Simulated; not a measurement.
# Sm2P4Cu2, PBE: a self-consistent calculation at fixed positions

Program: an electronic-structure code (development build), plane waves with its own PAW datasets. The cell is strained, with displaced atoms. It was generated, and needn't be a real material.

## Input

Lengths are in Å, energies in eV and positions fractional. Keys for the starting density, mixing and convergence are left out.

```yaml
crystal:
  lattice:
    - [-0.143665, 3.972198, 0.0215]
    - [3.783994, -0.143665, 0.221727]
    - [1.259031, 1.859857, -9.8491]
  atoms:
    - { symbol: Sm, position: [0.101232, 0.05927, 0.780211] }
    - { symbol: Sm, position: [0.880944, 0.897431, 0.214497] }
    - { symbol: P, position: [0.282959, 0.355341, 0.336335] }
    - { symbol: P, position: [0.668198, 0.65714, 0.711605] }
    - { symbol: Cu, position: [0.718239, 0.226278, 0.487369] }
    - { symbol: Cu, position: [0.262715, 0.739651, 0.497082] }
    - { symbol: P, position: [0.528326, 0.90534, 0.998222] }
    - { symbol: P, position: [0.970147, 0.459134, 0.010116] }
kpoints:
  mp_grid: { grid: [5, 5, 2], shift: [0.0, 0.5, 0.5] }
magnetization:
  spin_polarized: false
scf:
  occupations: { method: fermi_dirac }
  lower_state_search: "off"
hamiltonian:
  pseudopotentials: { kind: paw }
  xc: pbe
basis:
  ecutwfc: 420
```

## Result

- Free energy: -32758.0457 eV per cell, -4094.7557 eV per atom (its zero depends on the PAW datasets)
- Energy extrapolated to zero smearing: -32757.3518 eV per cell
- Valence electrons: 90
- k-points at the start of the run: 25
- Spin: not polarised

Electrons near each atom are the smooth valence density's integral over a sphere (radii in Å: Sm 1.40, P 1.39, Cu 1.40). The spheres may overlap, only waves up to 11 Å⁻¹ are summed, and the values aren't ionic charges.

| Atom | Electrons |
|---|---|
| Sm 1 | 13.90 |
| Sm 2 | 13.81 |
| P 3 | 4.60 |
| P 4 | 4.51 |
| Cu 5 | 18.39 |
| Cu 6 | 18.49 |
| P 7 | 4.41 |
| P 8 | 4.48 |

Long-wave Fourier components of the smooth valence density, as its integral over the cell times exp(-iG·r), in electrons:

| h k l | d, Å | Re | Im |
|---|---|---|---|
| 0 0 1 | 9.920 | -25.1 | -1.40 |
| 0 0 2 | 4.960 | 13.3 | 3.66 |
| 1 0 0 | 3.900 | 10.1 | 1.37 |
| 1 0 1 | 3.874 | 18.1 | 2.61 |
| 0 1 0 | 3.772 | 16.1 | 3.55 |
| 0 1 1 | 3.617 | 7.88 | 3.09 |
| 0 1 -1 | 3.442 | -1.83 | 0.26 |
| 1 0 -1 | 3.426 | -1.29 | 2.03 |
| 1 0 2 | 3.374 | -10.5 | -1.84 |
| 0 0 3 | 3.307 | -33.2 | -7.18 |
| 0 1 2 | 3.117 | -4.40 | -1.66 |
| 0 1 -2 | 2.900 | -17.8 | -1.62 |
| 1 -1 0 | 2.835 | -11.9 | 1.90 |
| 1 0 -2 | 2.829 | -19.1 | -0.09 |

This state isn't known to be the ground state.
